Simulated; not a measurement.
# Y2Cl6, a composed functional: a self-consistent calculation at fixed positions

Program: an electronic-structure code (development build), plane waves with its own PAW datasets. The cell is a known structure type with other elements put in, at an estimated volume. It was generated, and needn't be a real material.

## Input

Lengths are in Å, energies in eV and positions fractional. Keys for the starting density, mixing and convergence are left out.

```yaml
crystal:
  lattice:
    - [7.422608, 0.0, 0.0]
    - [-3.711304, 6.428172, 0.0]
    - [0.0, 0.0, 4.138233]
  atoms:
    - { symbol: "Y", position: [0.3333, 0.6667, 0.25] }
    - { symbol: "Y", position: [0.6666, 0.3333, 0.75] }
    - { symbol: Cl, position: [0.39, 0.3027, 0.25] }
    - { symbol: Cl, position: [0.0873, 0.39, 0.75] }
    - { symbol: Cl, position: [0.6973, 0.0873, 0.25] }
    - { symbol: Cl, position: [0.61, 0.6973, 0.75] }
    - { symbol: Cl, position: [0.9127, 0.61, 0.25] }
    - { symbol: Cl, position: [0.3027, 0.9127, 0.75] }
kpoints:
  mp_grid: { grid: [2, 2, 3], shift: [0, 0, 0] }
magnetization:
  spin_polarized: false
scf:
  occupations: { method: gaussian, width: 0.1014 }
hamiltonian:
  pseudopotentials: { kind: paw }
  xc:
    exchange: pbe
    correlation: pbe
    exx: { coeff: 0.115, omega: 0.166 }
basis:
  ecutwfc: 420
```

## Result

The hybrid ran on the mesh above. Its free energy and density were then corrected to a 3×3×4 mesh, by adding the change that a PBE run showed between the two meshes.

- Free energy: -14196.7473 eV per cell, -1774.5934 eV per atom (its zero depends on the PAW datasets)
- Valence electrons: 64
- k-points at the start of the run: 8
- Spin: not polarised

Electrons near each atom are the smooth valence density's integral over a sphere (radii in Å: Y 1.40, Cl 1.28). The spheres may overlap, only waves up to 11 Å⁻¹ are summed, and the values aren't ionic charges.

| Atom | Electrons |
|---|---|
| Y 1 | 8.60 |
| Y 2 | 8.60 |
| Cl 3 | 6.25 |
| Cl 4 | 6.25 |
| Cl 5 | 6.25 |
| Cl 6 | 6.25 |
| Cl 7 | 6.25 |
| Cl 8 | 6.25 |

Long-wave Fourier components of the smooth valence density, as the integral over the cell of the density times exp(-iG·r), in electrons:

| h k l | d, Å | Re | Im |
|---|---|---|---|
| 0 1 0 | 6.428 | -11.7 | 0.00 |
| 1 0 0 | 6.428 | -11.7 | 0.00 |
| 1 -1 0 | 6.428 | -11.7 | 0.00 |
| 1 1 0 | 3.711 | 2.61 | 0.00 |
| 1 -2 0 | 3.711 | 2.61 | 0.00 |
| 2 -1 0 | 3.711 | 2.61 | 0.01 |
| 0 1 1 | 3.480 | 3.23 | 0.00 |
| 0 1 -1 | 3.480 | -3.23 | 0.00 |
| 1 0 1 | 3.480 | -3.23 | 0.00 |
| 1 0 -1 | 3.480 | 3.23 | 0.00 |
| 1 -1 1 | 3.480 | 3.23 | 0.00 |
| 1 -1 -1 | 3.480 | -3.23 | 0.00 |
| 0 2 0 | 3.214 | -6.49 | 0.00 |
| 2 0 0 | 3.214 | -6.48 | 0.00 |

This state isn't known to be the ground state.
